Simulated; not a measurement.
# Ir4Y4Ge4, LDA: a self-consistent calculation at fixed positions

Program: an electronic-structure code (development build), plane waves with its own PAW datasets. The cell is a known structure type with other elements put in, at an estimated volume. It was generated, and needn't be a real material.

## Input

Lengths are in Å, energies in eV and positions fractional. Keys for the starting density, mixing and convergence are left out.

```yaml
crystal:
  lattice:
    - [7.296429, 0.0, 0.0]
    - [0.0, 4.387286, 0.0]
    - [0.0, 0.0, 6.993925]
  atoms:
    - { symbol: Ir, position: [0.63935, 0.25, 0.42977] }
    - { symbol: Ir, position: [0.86065, 0.75, 0.92977] }
    - { symbol: Ir, position: [0.13935, 0.25, 0.07023] }
    - { symbol: Ir, position: [0.36065, 0.75, 0.57023] }
    - { symbol: "Y", position: [0.98464, 0.25, 0.6748] }
    - { symbol: "Y", position: [0.51536, 0.75, 0.1748] }
    - { symbol: "Y", position: [0.48464, 0.25, 0.8252] }
    - { symbol: "Y", position: [0.01536, 0.75, 0.3252] }
    - { symbol: Ge, position: [0.30369, 0.25, 0.39051] }
    - { symbol: Ge, position: [0.19631, 0.75, 0.89051] }
    - { symbol: Ge, position: [0.80369, 0.25, 0.10949] }
    - { symbol: Ge, position: [0.69631, 0.75, 0.60949] }
kpoints:
  mp_grid: { grid: [3, 4, 3], shift: [0.0, 0.5, 0.5] }
magnetization:
  spin_polarized: false
scf:
  occupations: { method: fermi_dirac, width: 0.1483 }
  lower_state_search: "off"
hamiltonian:
  pseudopotentials: { kind: paw }
  xc: lda
basis:
  ecutwfc: 420
```

## Result

- Free energy: -78509.8921 eV per cell, -6542.4910 eV per atom (its zero depends on the PAW datasets)
- Energy extrapolated to zero smearing: -78509.7182 eV per cell
- Valence electrons: 168
- k-points at the start of the run: 8
- Spin: not polarised

Electrons near each atom are the smooth valence density's integral over a sphere (radii in Å: Ir 1.40, Y 1.40, Ge 1.40). The spheres may overlap, only waves up to 11 Å⁻¹ are summed, and the values aren't ionic charges.

| Atom | Electrons |
|---|---|
| Ir 1 | 16.16 |
| Ir 2 | 16.16 |
| Ir 3 | 16.16 |
| Ir 4 | 16.16 |
| Y 5 | 9.03 |
| Y 6 | 9.03 |
| Y 7 | 9.03 |
| Y 8 | 9.03 |
| Ge 9 | 13.35 |
| Ge 10 | 13.35 |
| Ge 11 | 13.35 |
| Ge 12 | 13.35 |

Long-wave Fourier components of the smooth valence density, as its integral over the cell times exp(-iG·r), in electrons:

| h k l | d, Å | Re | Im |
|---|---|---|---|
| 1 0 1 | 5.049 | 30.0 | 0.00 |
| 1 0 -1 | 5.049 | 30.0 | 0.00 |
| 0 1 1 | 3.717 | -24.5 | 0.00 |
| 0 1 -1 | 3.717 | 24.5 | 0.00 |
| 2 0 0 | 3.648 | -16.9 | 0.00 |
| 0 0 2 | 3.497 | 22.3 | 0.00 |
| 1 1 1 | 3.312 | -1.67 | 0.00 |
| 1 1 -1 | 3.312 | -1.67 | 0.00 |
| 1 -1 1 | 3.312 | 1.67 | 0.00 |
| 1 -1 -1 | 3.312 | 1.67 | 0.00 |
| 2 0 1 | 3.235 | -5.98 | 0.00 |
| 2 0 -1 | 3.235 | 5.98 | 0.00 |
| 1 0 2 | 3.154 | 13.8 | 0.00 |
| 1 0 -2 | 3.154 | -13.8 | 0.00 |

This state isn't known to be the ground state.
